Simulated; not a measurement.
# O3TiLa, PBE +U: a self-consistent calculation at fixed positions

Program: an electronic-structure code (development build), plane waves with its own PAW datasets. The cell matches entry 4124868 of the Crystallography Open Database, at 1.022 times its volume per atom.

## Input

Lengths are in Å, energies in eV and positions fractional. Keys for the starting density, mixing and convergence are left out.

```yaml
crystal:
  lattice:
    - [3.948131, 0.0, 0.0]
    - [0.0, 3.948131, 0.0]
    - [0.0, 0.0, 3.948131]
  atoms:
    - { symbol: O, position: [0.5, 0.5, 0.0] }
    - { symbol: O, position: [0.0, 0.5, 0.5] }
    - { symbol: O, position: [0.5, 0.0, 0.5] }
    - { symbol: Ti, position: [0.5, 0.5, 0.5] }
    - { symbol: La, position: [0.0, 0.0, 0.0] }
kpoints:
  mp_grid: { grid: [5, 5, 5], shift: [0.0, 0.0, 0.0] }
magnetization:
  spin_polarized: false
scf:
  occupations: { method: fermi_dirac }
  lower_state_search: "off"
hamiltonian:
  pseudopotentials: { kind: paw }
  xc: pbe
  hubbard:
    projectors: all-electron-ortho-atomic
    sites:
      - { species: La, l: d, u_eff: 5.21 }
      - { species: O, l: p, u_eff: 4.14 }
basis:
  ecutwfc: 420
```

## Result

- Free energy: -10452.4672 eV per cell, -2090.4934 eV per atom (its zero depends on the PAW datasets)
- Energy extrapolated to zero smearing: -10452.4166 eV per cell
- Valence electrons: 41
- k-points at the start of the run: 10
- Spin: not polarised

Electrons near each atom are the smooth valence density's integral over a sphere (radii in Å: O 0.95, Ti 1.40, La 1.40). The spheres may overlap, only waves up to 11 Å⁻¹ are summed, and the values aren't ionic charges.

| Atom | Electrons |
|---|---|
| O 1 | 5.83 |
| O 2 | 5.83 |
| O 3 | 5.83 |
| Ti 4 | 12.04 |
| La 5 | 8.03 |

Eigenvalues of the Hubbard occupation matrices (for one spin):

- O 1 2p: 0.84 0.85 0.85
- O 2 2p: 0.84 0.85 0.85
- O 3 2p: 0.84 0.85 0.85
- La 5 5d: 0.09 0.09 0.12 0.12 0.12

Long-wave Fourier components of the smooth valence density, as the integral over the cell of the density times exp(-iG·r), in electrons:

| h k l | d, Å | Re | Im |
|---|---|---|---|
| 0 0 1 | 3.948 | -8.12 | 0.00 |
| 0 1 0 | 3.948 | -8.12 | 0.00 |
| 1 0 0 | 3.948 | -8.12 | 0.00 |
| 0 1 1 | 2.792 | 6.01 | 0.00 |
| 0 1 -1 | 2.792 | 6.01 | 0.00 |
| 1 0 1 | 2.792 | 6.01 | 0.00 |
| 1 0 -1 | 2.792 | 6.01 | 0.00 |
| 1 1 0 | 2.792 | 6.01 | 0.00 |
| 1 -1 0 | 2.792 | 6.01 | 0.00 |
| 1 1 1 | 2.280 | 7.62 | 0.00 |
| 1 1 -1 | 2.280 | 7.62 | 0.00 |
| 1 -1 1 | 2.280 | 7.62 | 0.00 |
| 1 -1 -1 | 2.280 | 7.62 | 0.00 |
| 0 0 2 | 1.974 | 15.2 | 0.00 |

This state isn't known to be the ground state.
